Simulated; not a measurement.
# Cl6W, RPBE: a self-consistent calculation at fixed positions

Program: an electronic-structure code (development build), plane waves with its own PAW datasets. The cell is a crystal's, with a point defect. It was generated, and needn't be a real material.

## Input

Lengths are in Å, energies in eV and positions fractional. Keys for the starting density, mixing and convergence are left out.

```yaml
crystal:
  lattice:
    - [3.161047, 5.48308, -0.06474]
    - [-3.107112, 5.45194, -0.131438]
    - [-3.064177, 1.703489, 5.421684]
  atoms:
    - { symbol: Cl, position: [0.024446, 0.968863, 0.977957] }
    - { symbol: Cl, position: [0.462653, 0.805601, 0.242309] }
    - { symbol: W, position: [0.791805, 0.125827, 0.262328] }
    - { symbol: Cl, position: [0.091368, 0.569448, 0.249324] }
    - { symbol: Cl, position: [0.667818, 0.142954, 0.777498] }
    - { symbol: Cl, position: [0.164197, 0.921, 0.737445] }
    - { symbol: Cl, position: [0.951216, 0.445256, 0.721496] }
kpoints:
  mp_grid: { grid: [4, 4, 4], shift: [0.0, 0.0, 0.0] }
magnetization:
  spin_polarized: false
scf:
  occupations: { method: tetrahedron }
  lower_state_search: "off"
hamiltonian:
  pseudopotentials: { kind: paw }
  xc: rpbe
basis:
  ecutwfc: 420
```

## Result

- Free energy: -16884.1991 eV per cell, -2412.0284 eV per atom (its zero depends on the PAW datasets)
- Valence electrons: 56
- k-points at the start of the run: 36
- Spin: not polarised

Electrons near each atom are the smooth valence density's integral over a sphere (radii in Å: Cl 1.28, W 1.40). The spheres may overlap, only waves up to 11 Å⁻¹ are summed, and the values aren't ionic charges.

| Atom | Electrons |
|---|---|
| Cl 1 | 6.90 |
| Cl 2 | 6.07 |
| W 3 | 11.73 |
| Cl 4 | 6.20 |
| Cl 5 | 6.27 |
| Cl 6 | 6.52 |
| Cl 7 | 6.12 |

Long-wave Fourier components of the smooth valence density, as its integral over the cell times exp(-iG·r), in electrons:

| h k l | d, Å | Re | Im |
|---|---|---|---|
| 0 0 1 | 5.484 | 4.37 | -4.80 |
| 1 1 0 | 5.244 | 13.4 | 3.52 |
| 1 0 0 | 5.184 | 12.7 | 7.02 |
| 0 1 1 | 5.085 | 9.08 | 0.34 |
| 0 1 0 | 4.601 | 11.8 | -2.31 |
| 1 0 -1 | 4.548 | -1.29 | -4.56 |
| 1 1 1 | 4.476 | 9.82 | -1.40 |
| 1 1 -1 | 3.346 | -0.60 | 3.21 |
| 1 0 1 | 3.287 | 5.59 | 2.20 |
| 0 1 2 | 3.217 | -0.16 | 6.20 |
| 2 1 0 | 3.164 | -4.56 | 7.25 |
| 1 2 1 | 3.135 | -8.44 | -1.21 |
| 1 -1 -1 | 3.133 | -9.80 | -3.89 |
| 0 1 -1 | 2.859 | 1.91 | 1.72 |

This state isn't known to be the ground state.
